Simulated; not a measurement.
# La2Fe2Au2O2, PBE: a self-consistent calculation at fixed positions

Program: an electronic-structure code (development build), plane waves with its own PAW datasets. The cell is a known structure type with other elements put in, at an estimated volume. It was generated, and needn't be a real material.

## Input

Lengths are in Å, energies in eV and positions fractional. Keys for the starting density, mixing and convergence are left out.

```yaml
crystal:
  lattice:
    - [3.977404, 0.0, 0.0]
    - [0.0, 3.977404, 0.0]
    - [0.0, 0.0, 8.615427]
  atoms:
    - { symbol: La, position: [0.25, 0.25, 0.14154] }
    - { symbol: La, position: [0.75, 0.75, 0.85846] }
    - { symbol: Fe, position: [0.75, 0.25, 0.5] }
    - { symbol: Fe, position: [0.25, 0.75, 0.5] }
    - { symbol: Au, position: [0.25, 0.25, 0.6512] }
    - { symbol: Au, position: [0.75, 0.75, 0.3488] }
    - { symbol: O, position: [0.75, 0.25, 0.0] }
    - { symbol: O, position: [0.25, 0.75, 0.0] }
kpoints:
  mp_grid: { grid: [5, 5, 2], shift: [0.5, 0.5, 0.5] }
magnetization:
  spin_polarized: true
  magnetic_field: -35.79
scf:
  occupations: { method: fermi_dirac }
hamiltonian:
  pseudopotentials: { kind: paw }
  xc: pbe
basis:
  ecutwfc: 420
```

## Result

- Free energy: -48899.1629 eV per cell, -6112.3954 eV per atom (its zero depends on the PAW datasets)
- Energy extrapolated to zero smearing: -48899.0640 eV per cell
- Valence electrons: 104
- k-points at the start of the run: 6
- Spin: collinear
- Total spin moment of the cell: about -5.5 μB

Electrons near each atom are the smooth valence density's integral over a sphere (radii in Å: La 1.40, Fe 1.40, Au 1.40, O 0.95). The spheres may overlap, only waves up to 11 Å⁻¹ are summed, and the values aren't ionic charges. The spin moments are the program's own, from other spheres that don't overlap.

| Atom | Electrons | Spin moment, μB |
|---|---|---|
| La 1 | 8.37 | 0.01 |
| La 2 | 8.37 | 0.01 |
| Fe 3 | 16.00 | -2.60 |
| Fe 4 | 16.00 | -2.60 |
| Au 5 | 18.23 | -0.16 |
| Au 6 | 18.23 | -0.16 |
| O 7 | 5.74 | 0.01 |
| O 8 | 5.74 | 0.01 |

Long-wave Fourier components of the smooth valence density, as its integral over the cell times exp(-iG·r), in electrons:

| h k l | d, Å | Re | Im |
|---|---|---|---|
| 0 0 1 | 8.615 | -27.6 | 0.00 |
| 0 0 2 | 4.308 | 25.1 | 0.00 |
| 0 1 1 | 3.611 | 13.6 | 0.00 |
| 0 1 -1 | 3.611 | -13.6 | 0.00 |
| 1 0 1 | 3.611 | 13.6 | 0.00 |
| 1 0 -1 | 3.611 | -13.6 | 0.00 |
| 0 1 2 | 2.922 | -29.2 | 0.00 |
| 0 1 -2 | 2.922 | 29.2 | 0.00 |
| 1 0 2 | 2.922 | -29.2 | 0.00 |
| 1 0 -2 | 2.922 | 29.2 | 0.00 |
| 0 0 3 | 2.872 | 1.52 | 0.00 |
| 1 1 0 | 2.812 | 1.46 | 0.00 |
| 1 -1 0 | 2.812 | -1.46 | 0.00 |
| 1 1 1 | 2.674 | -4.85 | 0.00 |

This state isn't known to be the ground state.
